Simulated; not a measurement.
# PtSc2Hg6, r2SCAN: a self-consistent calculation at fixed positions

Program: an electronic-structure code (development build), plane waves with its own PAW datasets. The cell is a known structure type with other elements put in, at an estimated volume. It was generated, and needn't be a real material.

## Input

Lengths are in Å, energies in eV and positions fractional. Keys for the starting density, mixing and convergence are left out.

```yaml
crystal:
  lattice:
    - [0.0, 4.565631, 4.565631]
    - [4.565631, 0.0, 4.565631]
    - [4.565631, 4.565631, 0.0]
  atoms:
    - { symbol: Pt, position: [0.0, 0.0, 0.0] }
    - { symbol: Sc, position: [0.25, 0.25, 0.25] }
    - { symbol: Sc, position: [0.75, 0.75, 0.75] }
    - { symbol: Hg, position: [0.765, 0.235, 0.235] }
    - { symbol: Hg, position: [0.235, 0.765, 0.235] }
    - { symbol: Hg, position: [0.235, 0.765, 0.765] }
    - { symbol: Hg, position: [0.765, 0.235, 0.765] }
    - { symbol: Hg, position: [0.235, 0.235, 0.765] }
    - { symbol: Hg, position: [0.765, 0.765, 0.235] }
kpoints:
  mp_grid: { grid: [4, 4, 4], shift: [0.0, 0.0, 0.0] }
magnetization:
  spin_polarized: false
scf:
  occupations: { method: methfessel_paxton, width: 0.0227 }
  lower_state_search: "off"
hamiltonian:
  pseudopotentials: { kind: paw }
  xc: r2scan
basis:
  ecutwfc: 500
```

## Result

- Free energy: -99768.8405 eV per cell, -11085.4267 eV per atom (its zero depends on the PAW datasets)
- Energy extrapolated to zero smearing: -99768.8398 eV per cell
- Valence electrons: 160
- k-points at the start of the run: 8
- Spin: not polarised

Electrons near each atom are the smooth valence density's integral over a sphere (radii in Å: Pt 1.40, Sc 1.40, Hg 1.40). The spheres may overlap, only waves up to 11 Å⁻¹ are summed, and the values aren't ionic charges.

| Atom | Electrons |
|---|---|
| Pt 1 | 19.95 |
| Sc 2 | 9.28 |
| Sc 3 | 9.28 |
| Hg 4 | 19.14 |
| Hg 5 | 19.14 |
| Hg 6 | 19.14 |
| Hg 7 | 19.14 |
| Hg 8 | 19.14 |
| Hg 9 | 19.14 |

Long-wave Fourier components of the smooth valence density, as its integral over the cell times exp(-iG·r), in electrons:

| h k l | d, Å | Re | Im |
|---|---|---|---|
| 0 0 1 | 5.272 | 24.6 | 0.00 |
| 0 1 0 | 5.272 | 24.6 | 0.00 |
| 1 0 0 | 5.272 | 24.6 | 0.00 |
| 1 1 1 | 5.272 | 24.6 | 0.00 |
| 0 1 1 | 4.566 | 30.7 | 0.00 |
| 1 0 1 | 4.566 | 30.7 | 0.00 |
| 1 1 0 | 4.566 | 30.7 | 0.00 |
| 1 2 1 | 3.228 | -0.70 | 0.00 |
| 2 1 1 | 3.228 | -0.70 | 0.00 |
| 0 1 -1 | 3.228 | -0.70 | 0.00 |
| 1 0 -1 | 3.228 | -0.70 | 0.00 |
| 1 1 2 | 3.228 | -0.70 | 0.00 |
| 1 -1 0 | 3.228 | -0.70 | 0.00 |
| 0 1 2 | 2.753 | 8.00 | 0.00 |

This state isn't known to be the ground state.
